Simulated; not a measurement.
# DyO6C3H3, a composed functional: a self-consistent calculation at fixed positions

Program: an electronic-structure code (development build), plane waves with its own PAW datasets. The cell is a slab in vacuum. It was generated, and needn't be a real material.

## Input

Lengths are in Å, energies in eV and positions fractional. Keys for the starting density, mixing and convergence are left out.

```yaml
crystal:
  lattice:
    - [4.002531, 0.0, 0.0]
    - [1.261642, -6.016073, 0.0]
    - [0.0, 0.0, 16.044878]
  atoms:
    - { symbol: Dy, position: [0.899854, 0.13407, 0.105249] }
    - { symbol: O, position: [0.013761, 0.733652, 0.105567] }
    - { symbol: O, position: [0.802855, 0.31429, 0.228656] }
    - { symbol: O, position: [0.310357, 0.791713, 0.297197] }
    - { symbol: O, position: [0.322821, 0.390938, 0.109025] }
    - { symbol: O, position: [0.445846, 0.0269, 0.026818] }
    - { symbol: O, position: [0.431152, 0.000777, 0.183914] }
    - { symbol: C, position: [0.283437, 0.591599, 0.100675] }
    - { symbol: C, position: [0.007564, 0.362257, 0.283306] }
    - { symbol: C, position: [0.528056, 0.866867, 0.25314] }
    - { symbol: H, position: [0.520393, 0.663558, 0.10326] }
    - { symbol: H, position: [0.272123, 0.32731, 0.265752] }
    - { symbol: H, position: [0.776488, 0.835081, 0.272736] }
kpoints:
  mp_grid: { grid: [5, 3, 1], shift: [0.0, 0.0, 0.0] }
magnetization:
  spin_polarized: false
scf:
  occupations: { method: fermi_dirac }
  lower_state_search: "off"
hamiltonian:
  pseudopotentials: { kind: paw }
  xc:
    exchange: { pbe: { weight: 1.0, kappa: 1.139, mu: 0.129 } }
    correlation: pbesol
basis:
  ecutwfc: 420
```

## Result

- Free energy: -14657.0824 eV per cell, -1127.4679 eV per atom (its zero depends on the PAW datasets)
- Energy extrapolated to zero smearing: -14656.6550 eV per cell
- Valence electrons: 71
- k-points at the start of the run: 8
- Spin: not polarised

Electrons near each atom are the smooth valence density's integral over a sphere (radii in Å: Dy 1.40, O 0.95, C 1.06, H 0.66). The spheres may overlap, only waves up to 11 Å⁻¹ are summed, and the values aren't ionic charges.

| Atom | Electrons |
|---|---|
| Dy 1 | 17.74 |
| O 2 | 5.95 |
| O 3 | 5.83 |
| O 4 | 5.82 |
| O 5 | 6.02 |
| O 6 | 5.34 |
| O 7 | 5.77 |
| C 8 | 5.80 |
| C 9 | 4.38 |
| C 10 | 5.10 |
| H 11 | 0.83 |
| H 12 | 0.85 |
| H 13 | 0.95 |

Long-wave Fourier components of the smooth valence density, as its integral over the cell times exp(-iG·r), in electrons:

| h k l | d, Å | Re | Im |
|---|---|---|---|
| 0 0 1 | 16.045 | 34.8 | -49.9 |
| 0 0 2 | 8.022 | -8.99 | -35.7 |
| 0 1 0 | 6.016 | 14.0 | -8.78 |
| 0 1 1 | 5.633 | 4.99 | -16.4 |
| 0 1 -1 | 5.633 | 15.1 | -1.66 |
| 0 0 3 | 5.348 | -8.42 | -14.2 |
| 0 1 2 | 4.813 | -8.44 | -10.2 |
| 0 1 -2 | 4.813 | 14.1 | 5.93 |
| 0 0 4 | 4.011 | -9.79 | -16.6 |
| 0 1 3 | 3.997 | -6.51 | 3.26 |
| 0 1 -3 | 3.997 | 5.32 | 11.1 |
| 1 0 0 | 3.917 | 3.70 | -2.37 |
| 1 0 1 | 3.805 | 3.04 | -2.61 |
| 1 0 -1 | 3.805 | 5.09 | 3.32 |

This state isn't known to be the ground state.
